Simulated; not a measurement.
# HSr2Tm6Co, r2SCAN: a self-consistent calculation at fixed positions

Program: an electronic-structure code (development build), plane waves with its own PAW datasets. The cell is a known structure type with other elements put in, at an estimated volume. It was generated, and needn't be a real material.

## Input

Lengths are in Å, energies in eV and positions fractional. Keys for the starting density, mixing and convergence are left out.

```yaml
crystal:
  lattice:
    - [0.0, 4.673171, 4.673171]
    - [4.673171, 0.0, 4.673171]
    - [4.673171, 4.673171, 0.0]
  atoms:
    - { symbol: H, position: [0.0, 0.0, 0.0] }
    - { symbol: Sr, position: [0.25, 0.25, 0.25] }
    - { symbol: Sr, position: [0.75, 0.75, 0.75] }
    - { symbol: Tm, position: [0.75, 0.25, 0.25] }
    - { symbol: Tm, position: [0.25, 0.75, 0.25] }
    - { symbol: Tm, position: [0.25, 0.75, 0.75] }
    - { symbol: Tm, position: [0.75, 0.25, 0.75] }
    - { symbol: Tm, position: [0.25, 0.25, 0.75] }
    - { symbol: Tm, position: [0.75, 0.75, 0.25] }
    - { symbol: Co, position: [0.5, 0.5, 0.5] }
kpoints:
  mp_grid: { grid: [4, 4, 4], shift: [0.0, 0.0, 0.0] }
magnetization:
  spin_polarized: false
scf:
  occupations: { method: fermi_dirac }
  lower_state_search: standard
hamiltonian:
  pseudopotentials: { kind: paw }
  xc: r2scan
basis:
  ecutwfc: 500
```

## Result

- Free energy: -89784.1048 eV per cell, -8978.4105 eV per atom (its zero depends on the PAW datasets)
- Energy extrapolated to zero smearing: -89783.2521 eV per cell
- Valence electrons: 176
- k-points at the start of the run: 8
- Spin: not polarised

Electrons near each atom are the smooth valence density's integral over a sphere (radii in Å: H 0.66, Sr 1.40, Tm 1.40, Co 1.39). The spheres may overlap, only waves up to 11 Å⁻¹ are summed, and the values aren't ionic charges.

| Atom | Electrons |
|---|---|
| H 1 | 0.72 |
| Sr 2 | 8.20 |
| Sr 3 | 8.20 |
| Tm 4 | 21.16 |
| Tm 5 | 21.16 |
| Tm 6 | 21.16 |
| Tm 7 | 21.16 |
| Tm 8 | 21.16 |
| Tm 9 | 21.16 |
| Co 10 | 17.76 |

Long-wave Fourier components of the smooth valence density, as its integral over the cell times exp(-iG·r), in electrons:

| h k l | d, Å | Re | Im |
|---|---|---|---|
| 0 0 1 | 5.396 | -14.6 | 0.00 |
| 0 1 0 | 5.396 | -14.6 | 0.00 |
| 1 0 0 | 5.396 | -14.6 | 0.00 |
| 1 1 1 | 5.396 | -14.6 | 0.00 |
| 0 1 1 | 4.673 | 40.4 | 0.00 |
| 1 0 1 | 4.673 | 40.4 | 0.00 |
| 1 1 0 | 4.673 | 40.4 | 0.00 |
| 1 2 1 | 3.304 | -8.95 | 0.00 |
| 2 1 1 | 3.304 | -8.95 | 0.00 |
| 0 1 -1 | 3.304 | -8.95 | 0.00 |
| 1 0 -1 | 3.304 | -8.95 | 0.00 |
| 1 1 2 | 3.304 | -8.95 | 0.00 |
| 1 -1 0 | 3.304 | -8.95 | 0.00 |
| 0 1 2 | 2.818 | -11.6 | 0.00 |

This state isn't known to be the ground state.
